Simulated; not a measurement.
# GeSiCaZn2, RPBE with spin-orbit coupling: a self-consistent calculation at fixed positions

Program: an electronic-structure code (development build), plane waves with its own PAW datasets. The cell is a crystal's, with a point defect. It was generated, and needn't be a real material.

## Input

Lengths are in Å, energies in eV and positions fractional. Keys for the starting density, mixing and convergence are left out.

```yaml
crystal:
  lattice:
    - [0.064968, 4.252375, -0.030675]
    - [4.216975, 0.064968, 0.048659]
    - [2.078269, 2.1982, -5.429485]
  atoms:
    - { symbol: Ge, position: [0.408891, 0.428013, 0.252234] }
    - { symbol: Si, position: [0.597426, 0.563078, 0.806456] }
    - { symbol: Ca, position: [0.97476, 0.03936, 0.001715] }
    - { symbol: Zn, position: [0.699992, 0.208128, 0.513643] }
    - { symbol: Zn, position: [0.243585, 0.735466, 0.46956] }
kpoints:
  mp_grid: { grid: [5, 5, 4], shift: [0.5, 0.0, 0.5] }
magnetization:
  noncollinear: true
  spin_orbit: true
scf:
  occupations: { method: gaussian, width: 0.2112 }
hamiltonian:
  pseudopotentials: { kind: paw_fr }
  xc: rpbe
basis:
  ecutwfc: 420
```

## Result

- Free energy: -13410.1173 eV per cell, -2682.0235 eV per atom (its zero depends on the PAW datasets)
- Energy extrapolated to zero smearing: -13410.0984 eV per cell
- Valence electrons: 52
- k-points at the start of the run: 50
- Spin: spinor wavefunctions, with every site's spin moment under 0.01 μB

Electrons near each atom are the smooth valence density's integral over a sphere (radii in Å: Ge 1.40, Si 1.40, Ca 1.40, Zn 1.40). The spheres may overlap, only waves up to 11 Å⁻¹ are summed, and the values aren't ionic charges.

| Atom | Electrons |
|---|---|
| Ge 1 | 13.36 |
| Si 2 | 3.27 |
| Ca 3 | 8.44 |
| Zn 4 | 11.30 |
| Zn 5 | 11.49 |

Long-wave Fourier components of the smooth valence density, as its integral over the cell times exp(-iG·r), in electrons:

| h k l | d, Å | Re | Im |
|---|---|---|---|
| 0 0 1 | 5.437 | -12.1 | -10.9 |
| 1 0 1 | 3.979 | -0.79 | 9.34 |
| 0 1 0 | 3.961 | -3.61 | -5.51 |
| 1 0 0 | 3.939 | -6.79 | -4.26 |
| 0 1 1 | 3.899 | 1.52 | 7.09 |
| 1 1 1 | 3.040 | -0.59 | -12.3 |
| 1 -1 0 | 2.948 | -1.21 | 3.12 |
| 0 1 -1 | 2.780 | 5.73 | -9.13 |
| 1 0 2 | 2.779 | 15.5 | 5.32 |
| 1 0 -1 | 2.738 | 14.7 | -5.48 |
| 0 0 2 | 2.719 | 10.5 | 2.36 |
| 0 1 2 | 2.717 | 10.7 | 0.81 |
| 1 1 0 | 2.660 | 24.4 | 12.0 |
| 1 1 2 | 2.647 | 14.1 | -0.44 |

This state isn't known to be the ground state.
